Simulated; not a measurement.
# SmCo5, a composed functional: a self-consistent calculation at fixed positions

Program: an electronic-structure code (development build), plane waves with its own PAW datasets. The cell is a slab in vacuum. It was generated, and needn't be a real material.

## Input

Lengths are in Å, energies in eV and positions fractional. Keys for the starting density, mixing and convergence are left out.

```yaml
crystal:
  lattice:
    - [3.912019, 0.0, 0.0]
    - [-0.08131, -4.989551, 0.0]
    - [0.0, 0.0, 16.381747]
  atoms:
    - { symbol: Sm, position: [0.023744, 0.928647, 0.046956] }
    - { symbol: Co, position: [0.018158, 0.388463, 0.130183] }
    - { symbol: Co, position: [0.930054, 0.910531, 0.220338] }
    - { symbol: Co, position: [0.563216, 0.63785, 0.173632] }
    - { symbol: Co, position: [0.511126, 0.172078, 0.171398] }
    - { symbol: Co, position: [0.460623, 0.417378, 0.038418] }
kpoints:
  mp_grid: { grid: [5, 4, 1], shift: [0.5, 0.5, 0.0] }
magnetization:
  spin_polarized: false
scf:
  occupations: { method: fermi_dirac, width: 0.0275 }
  lower_state_search: standard
hamiltonian:
  pseudopotentials: { kind: paw }
  xc: { exchange: r2scan, correlation: pbe }
basis:
  ecutwfc: 500
```

## Result

- Free energy: -33897.4899 eV per cell, -5649.5817 eV per atom (its zero depends on the PAW datasets)
- Energy extrapolated to zero smearing: -33897.4694 eV per cell
- Valence electrons: 101
- k-points at the start of the run: 10
- Spin: not polarised

Electrons near each atom are the smooth valence density's integral over a sphere (radii in Å: Sm 1.40, Co 1.39). The spheres may overlap, only waves up to 11 Å⁻¹ are summed, and the values aren't ionic charges.

| Atom | Electrons |
|---|---|
| Sm 1 | 13.74 |
| Co 2 | 16.90 |
| Co 3 | 16.56 |
| Co 4 | 16.86 |
| Co 5 | 16.81 |
| Co 6 | 16.49 |

Long-wave Fourier components of the smooth valence density, as its integral over the cell times exp(-iG·r), in electrons:

| h k l | d, Å | Re | Im |
|---|---|---|---|
| 0 0 1 | 16.382 | 61.5 | -67.1 |
| 0 0 2 | 8.191 | -8.09 | -64.7 |
| 0 0 3 | 5.461 | -31.1 | -13.8 |
| 0 1 0 | 4.990 | -3.65 | -5.80 |
| 0 1 1 | 4.773 | -9.88 | -10.1 |
| 0 1 -1 | 4.773 | -7.86 | -6.65 |
| 0 1 2 | 4.261 | -20.4 | 0.41 |
| 0 1 -2 | 4.261 | -3.03 | -16.8 |
| 0 0 4 | 4.095 | -2.10 | 15.9 |
| 1 0 0 | 3.912 | -3.43 | 5.81 |
| 1 0 1 | 3.805 | 5.26 | -0.47 |
| 1 0 -1 | 3.805 | -13.0 | -3.27 |
| 0 1 3 | 3.683 | -12.1 | 18.9 |
| 0 1 -3 | 3.683 | 14.3 | -14.3 |

This state isn't known to be the ground state.
